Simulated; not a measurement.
# Cl6Sm6Si2C2, a composed functional: a self-consistent calculation at fixed positions

Program: an electronic-structure code (development build), plane waves with its own PAW datasets. The cell is a known structure type with other elements put in, at an estimated volume. It was generated, and needn't be a real material.

## Input

Lengths are in Å, energies in eV and positions fractional. Keys for the starting density, mixing and convergence are left out.

```yaml
crystal:
  lattice:
    - [8.297296, 0.0, 0.0]
    - [0.0, 3.92655, 0.0]
    - [-2.150723, 0.0, 11.253141]
  atoms:
    - { symbol: Cl, position: [0.6459, 0.75, 0.59389] }
    - { symbol: Cl, position: [0.3541, 0.25, 0.40611] }
    - { symbol: Sm, position: [0.28168, 0.75, 0.59927] }
    - { symbol: Sm, position: [0.71832, 0.25, 0.40073] }
    - { symbol: Cl, position: [0.0917, 0.25, 0.12468] }
    - { symbol: Cl, position: [0.9083, 0.75, 0.87532] }
    - { symbol: Sm, position: [0.61087, 0.25, 0.80914] }
    - { symbol: Sm, position: [0.38913, 0.75, 0.19086] }
    - { symbol: Cl, position: [0.0235, 0.25, 0.63356] }
    - { symbol: Cl, position: [0.9765, 0.75, 0.36644] }
    - { symbol: Sm, position: [0.2036, 0.25, 0.88607] }
    - { symbol: Sm, position: [0.7964, 0.75, 0.11393] }
    - { symbol: Si, position: [0.5286, 0.25, 0.0399] }
    - { symbol: Si, position: [0.4714, 0.75, 0.9601] }
    - { symbol: C, position: [0.3931, 0.75, 0.8168] }
    - { symbol: C, position: [0.6069, 0.25, 0.1832] }
kpoints:
  mp_grid: { grid: [3, 5, 2], shift: [0.5, 0.0, 0.0] }
magnetization:
  spin_polarized: false
scf:
  occupations: { method: fermi_dirac }
  lower_state_search: "off"
hamiltonian:
  pseudopotentials: { kind: paw }
  xc: { exchange: { rpbe: 0.15, slater: 0.85 }, correlation: pbe }
basis:
  ecutwfc: 420
```

## Result

- Free energy: -55998.1580 eV per cell, -3499.8849 eV per atom (its zero depends on the PAW datasets)
- Energy extrapolated to zero smearing: -55995.7302 eV per cell
- Valence electrons: 154
- k-points at the start of the run: 12
- Spin: not polarised

Electrons near each atom are the smooth valence density's integral over a sphere (radii in Å: Cl 1.28, Sm 1.40, Si 1.40, C 1.06). The spheres may overlap, only waves up to 11 Å⁻¹ are summed, and the values aren't ionic charges.

| Atom | Electrons |
|---|---|
| Cl 1 | 6.14 |
| Cl 2 | 6.14 |
| Sm 3 | 13.63 |
| Sm 4 | 13.63 |
| Cl 5 | 6.13 |
| Cl 6 | 6.13 |
| Sm 7 | 13.71 |
| Sm 8 | 13.71 |
| Cl 9 | 6.13 |
| Cl 10 | 6.13 |
| Sm 11 | 13.69 |
| Sm 12 | 13.69 |
| Si 13 | 4.66 |
| Si 14 | 4.66 |
| C 15 | 3.85 |
| C 16 | 3.85 |

Long-wave Fourier components of the smooth valence density, as its integral over the cell times exp(-iG·r), in electrons:

| h k l | d, Å | Re | Im |
|---|---|---|---|
| 0 0 1 | 11.253 | 9.10 | 0.00 |
| 1 0 0 | 8.150 | -16.7 | 0.00 |
| 1 0 -1 | 7.282 | -13.2 | 0.00 |
| 1 0 1 | 6.081 | 11.8 | 0.00 |
| 0 0 2 | 5.627 | -3.94 | 0.00 |
| 1 0 -2 | 5.099 | 15.0 | 0.00 |
| 1 0 2 | 4.271 | 2.98 | 0.00 |
| 2 0 -1 | 4.085 | -11.2 | 0.00 |
| 2 0 0 | 4.075 | -18.9 | 0.00 |
| 0 0 3 | 3.751 | -23.9 | 0.00 |
| 0 1 1 | 3.707 | 9.80 | 0.00 |
| 0 1 -1 | 3.707 | -9.80 | 0.00 |
| 1 0 -3 | 3.680 | -18.5 | 0.00 |
| 2 0 -2 | 3.641 | -20.1 | 0.00 |

This state isn't known to be the ground state.
